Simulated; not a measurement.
# O6Cr2, LDA with spin-orbit coupling: a self-consistent calculation at fixed positions

Program: an electronic-structure code (development build), plane waves with its own PAW datasets. The cell is strained, with displaced atoms. It was generated, and needn't be a real material.

## Input

Lengths are in Å, energies in eV and positions fractional. Keys for the starting density, mixing and convergence are left out.

```yaml
crystal:
  lattice:
    - [2.35877402, 4.30366069, 0.03687725]
    - [2.2904258, -4.26540901, -0.08070126]
    - [0.05255404, -0.0789124, -5.63688465]
  atoms:
    - { symbol: O, position: [0.14005548, 0.45135694, 0.74613152] }
    - { symbol: O, position: [0.45883545, 0.14112553, 0.24875851] }
    - { symbol: Cr, position: [0.89693157, 0.0964902, 0.74350071], spin: 3, spin_axis: [0.00932, -0.014, -0.99986] }
    - { symbol: Cr, position: [0.10576364, 0.89760861, 0.25514991], spin: 3, spin_axis: [0.00932, -0.014, -0.99986] }
    - { symbol: O, position: [0.89006961, 0.8847995, 0.00411233] }
    - { symbol: O, position: [0.89083446, 0.89525869, 0.50342689] }
    - { symbol: O, position: [0.66378003, 0.21413779, 0.74609699] }
    - { symbol: O, position: [0.20853873, 0.6573904, 0.24413465] }
kpoints:
  mp_grid: { grid: [5, 5, 3], shift: [0.0, 0.0, 0.5] }
magnetization:
  noncollinear: true
  spin_orbit: true
scf:
  occupations: { method: fermi_dirac }
hamiltonian:
  pseudopotentials: { kind: paw_fr }
  xc: lda
basis:
  ecutwfc: 420
```

## Result

- Free energy: -9970.9237 eV per cell, -1246.3655 eV per atom (its zero depends on the PAW datasets)
- Energy extrapolated to zero smearing: -9970.9233 eV per cell
- Valence electrons: 64
- k-points at the start of the run: 75
- Spin: spinor wavefunctions, with every site's spin moment under 0.01 μB

Electrons near each atom are the smooth valence density's integral over a sphere (radii in Å: O 0.95, Cr 1.40). The spheres may overlap, only waves up to 11 Å⁻¹ are summed, and the values aren't ionic charges.

| Atom | Electrons |
|---|---|
| O 1 | 5.87 |
| O 2 | 5.85 |
| Cr 3 | 17.69 |
| Cr 4 | 17.59 |
| O 5 | 5.73 |
| O 6 | 5.77 |
| O 7 | 5.74 |
| O 8 | 5.79 |

Long-wave Fourier components of the smooth valence density, as its integral over the cell times exp(-iG·r), in electrons:

| h k l | d, Å | Re | Im |
|---|---|---|---|
| 0 0 1 | 5.635 | -0.88 | -0.01 |
| 1 -1 0 | 4.283 | 2.76 | -0.09 |
| 1 0 0 | 4.114 | 22.0 | 0.61 |
| 0 1 0 | 4.057 | 21.9 | 0.65 |
| 1 -1 -1 | 3.457 | 24.5 | -1.08 |
| 1 -1 1 | 3.365 | -24.6 | 0.21 |
| 0 1 1 | 3.340 | 16.9 | -3.03 |
| 1 0 1 | 3.328 | -18.5 | 3.73 |
| 1 0 -1 | 3.317 | 17.4 | -4.15 |
| 0 1 -1 | 3.247 | -18.2 | 4.07 |
| 0 0 2 | 2.817 | -25.9 | -1.36 |
| 2 -1 0 | 2.451 | 5.45 | 13.2 |
| 1 -2 0 | 2.415 | 5.55 | -12.8 |
| 1 -1 -2 | 2.385 | 11.6 | -0.03 |

This state isn't known to be the ground state.
